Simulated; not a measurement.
# PbGeS4Li2, PBE: a self-consistent calculation at fixed positions

Program: an electronic-structure code (development build), plane waves with its own PAW datasets. The cell is a crystal's, with a point defect. It was generated, and needn't be a real material.

## Input

Lengths are in Å, energies in eV and positions fractional. Keys for the starting density, mixing and convergence are left out.

```yaml
crystal:
  lattice:
    - [-3.315936, 3.292052, 3.968061]
    - [3.289655, -3.338949, 3.985387]
    - [3.198721, 3.221734, -4.007476]
  atoms:
    - { symbol: Pb, position: [0.013951, 0.989095, 0.985219] }
    - { symbol: Ge, position: [0.542587, 0.52941, 0.088653] }
    - { symbol: S, position: [0.452095, 0.475239, 0.627041] }
    - { symbol: S, position: [0.48091, 0.109753, 0.949305] }
    - { symbol: Li, position: [0.894629, 0.870562, 0.404814] }
    - { symbol: S, position: [0.134962, 0.512179, 0.980561] }
    - { symbol: Li, position: [0.740665, 0.24789, 0.486988] }
    - { symbol: S, position: [0.225845, 0.69928, 0.489172] }
kpoints:
  mp_grid: { grid: [4, 4, 4], shift: [0.0, 0.0, 0.0] }
magnetization:
  spin_polarized: false
scf:
  occupations: { method: fermi_dirac }
  lower_state_search: "off"
hamiltonian:
  pseudopotentials: { kind: paw }
  xc: pbe
basis:
  ecutwfc: 420
```

## Result

- Free energy: -20219.0572 eV per cell, -2527.3822 eV per atom (its zero depends on the PAW datasets)
- Energy extrapolated to zero smearing: -20218.9830 eV per cell
- Valence electrons: 58
- k-points at the start of the run: 36
- Spin: not polarised

Electrons near each atom are the smooth valence density's integral over a sphere (radii in Å: Pb 1.40, Ge 1.40, S 1.32, Li 1.40). The spheres may overlap, only waves up to 11 Å⁻¹ are summed, and the values aren't ionic charges.

| Atom | Electrons |
|---|---|
| Pb 1 | 11.84 |
| Ge 2 | 13.14 |
| S 3 | 5.28 |
| S 4 | 5.36 |
| Li 5 | 3.12 |
| S 6 | 5.31 |
| Li 7 | 2.64 |
| S 8 | 5.25 |

Long-wave Fourier components of the smooth valence density, as its integral over the cell times exp(-iG·r), in electrons:

| h k l | d, Å | Re | Im |
|---|---|---|---|
| 0 1 -1 | 5.068 | -0.84 | -6.36 |
| 1 0 -1 | 5.043 | -3.44 | -2.23 |
| 0 1 0 | 5.009 | -6.20 | 3.37 |
| 1 0 0 | 5.008 | -4.09 | -3.57 |
| 1 -1 0 | 4.680 | 15.9 | -1.91 |
| 0 0 1 | 4.514 | 16.9 | -2.09 |
| 1 1 -1 | 3.976 | 8.11 | -0.31 |
| 1 -1 1 | 3.255 | 13.0 | -6.40 |
| 1 -1 -1 | 3.243 | 13.9 | 1.81 |
| 0 2 -1 | 3.036 | 21.3 | -4.11 |
| 2 0 -1 | 3.025 | 21.3 | -7.78 |
| 1 1 -2 | 3.004 | 17.6 | 12.8 |
| 1 1 0 | 2.964 | 18.5 | 3.15 |
| 1 -2 1 | 2.775 | -0.22 | -1.62 |

This state isn't known to be the ground state.
